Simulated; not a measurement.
# PdPtF6, PBE +U with spin-orbit coupling: a self-consistent calculation at fixed positions

Program: an electronic-structure code (development build), plane waves with its own PAW datasets. The cell matches entry 1538920 of the Crystallography Open Database, at 0.995 times its volume per atom.

## Input

Lengths are in Å, energies in eV and positions fractional. Keys for the starting density, mixing and convergence are left out.

```yaml
crystal:
  lattice:
    - [5.02969, 0.0, 0.0]
    - [-2.514845, 4.355843, 0.0]
    - [0.0, -2.903892, 4.764128]
  atoms:
    - { symbol: Pd, position: [0.0, 0.0, 0.0], spin: 1, spin_axis: [1.0, 0.0, 0.0] }
    - { symbol: Pt, position: [0.5, 0.0, 0.5] }
    - { symbol: F, position: [0.2743, 0.1651, 0.7361] }
    - { symbol: F, position: [0.571, 0.8453, 0.7361] }
    - { symbol: F, position: [0.8908, 0.4618, 0.7361] }
    - { symbol: F, position: [0.7257, 0.8349, 0.2639] }
    - { symbol: F, position: [0.429, 0.1547, 0.2639] }
    - { symbol: F, position: [0.1092, 0.5382, 0.2639] }
kpoints:
  mp_grid: { grid: [4, 5, 4], shift: [0.5, 0.0, 0.0] }
magnetization:
  noncollinear: true
  spin_orbit: true
scf:
  occupations: { method: fermi_dirac }
hamiltonian:
  pseudopotentials: { kind: paw_fr }
  xc: pbe
  hubbard:
    projectors: all-electron-ortho-atomic
    sites: [{ species: Pd, l: d, u_eff: 2.54 }]
basis:
  ecutwfc: 420
```

## Result

- Free energy: -24375.6662 eV per cell, -3046.9583 eV per atom (its zero depends on the PAW datasets)
- Energy extrapolated to zero smearing: -24375.6654 eV per cell
- Valence electrons: 78
- k-points at the start of the run: 40
- Spin: spinor wavefunctions
- Total spin moment of the cell: about (1.9, -0.1, 0.0) μB

Electrons near each atom are the smooth valence density's integral over a sphere (radii in Å: Pd 1.40, Pt 1.40, F 0.96). The spheres may overlap, only waves up to 11 Å⁻¹ are summed, and the values aren't ionic charges. The spin moments are the program's own, under a smooth weight round each atom that overlaps its neighbours', so an atom can show some of a neighbour's spin and they needn't add up to the total.

| Atom | Electrons | Spin moment (x, y, z), μB |
|---|---|---|
| Pd 1 | 16.87 | 1.33, -0.01, 0.00 |
| Pt 2 | 17.78 | 0.08, -0.04, 0.00 |
| F 3 | 6.73 | 0.11, -0.01, 0.00 |
| F 4 | 6.73 | 0.11, -0.01, 0.00 |
| F 5 | 6.73 | 0.11, -0.01, 0.00 |
| F 6 | 6.73 | 0.11, -0.01, 0.00 |
| F 7 | 6.73 | 0.11, -0.01, 0.00 |
| F 8 | 6.73 | 0.11, -0.01, 0.00 |

Eigenvalues of the Hubbard occupation matrices (spin and orbital together):

- Pd 1 4d: 0.25 0.25 0.97 0.97 0.99 0.99 0.99 0.99 0.99 0.99

Long-wave Fourier components of the smooth valence density, as its integral over the cell times exp(-iG·r), in electrons:

| h k l | d, Å | Re | Im |
|---|---|---|---|
| 0 0 1 | 4.764 | -2.78 | 0.00 |
| 0 1 -1 | 4.167 | -2.79 | 0.00 |
| 1 0 0 | 4.167 | -2.79 | 0.00 |
| 1 -1 0 | 4.167 | -2.79 | 0.00 |
| 0 1 0 | 3.719 | 26.6 | 0.00 |
| 1 0 -1 | 3.719 | 26.6 | 0.00 |
| 1 -1 1 | 3.719 | 26.6 | 0.00 |
| 1 0 1 | 2.763 | 20.0 | 0.00 |
| 1 -1 -1 | 2.763 | 20.0 | 0.00 |
| 0 1 -2 | 2.763 | 20.0 | 0.00 |
| 1 1 -1 | 2.515 | 4.57 | 0.00 |
| 1 -2 1 | 2.515 | 4.57 | 0.00 |
| 2 -1 0 | 2.515 | 4.57 | 0.00 |
| 0 1 1 | 2.390 | 3.52 | 0.00 |

This state isn't known to be the ground state.
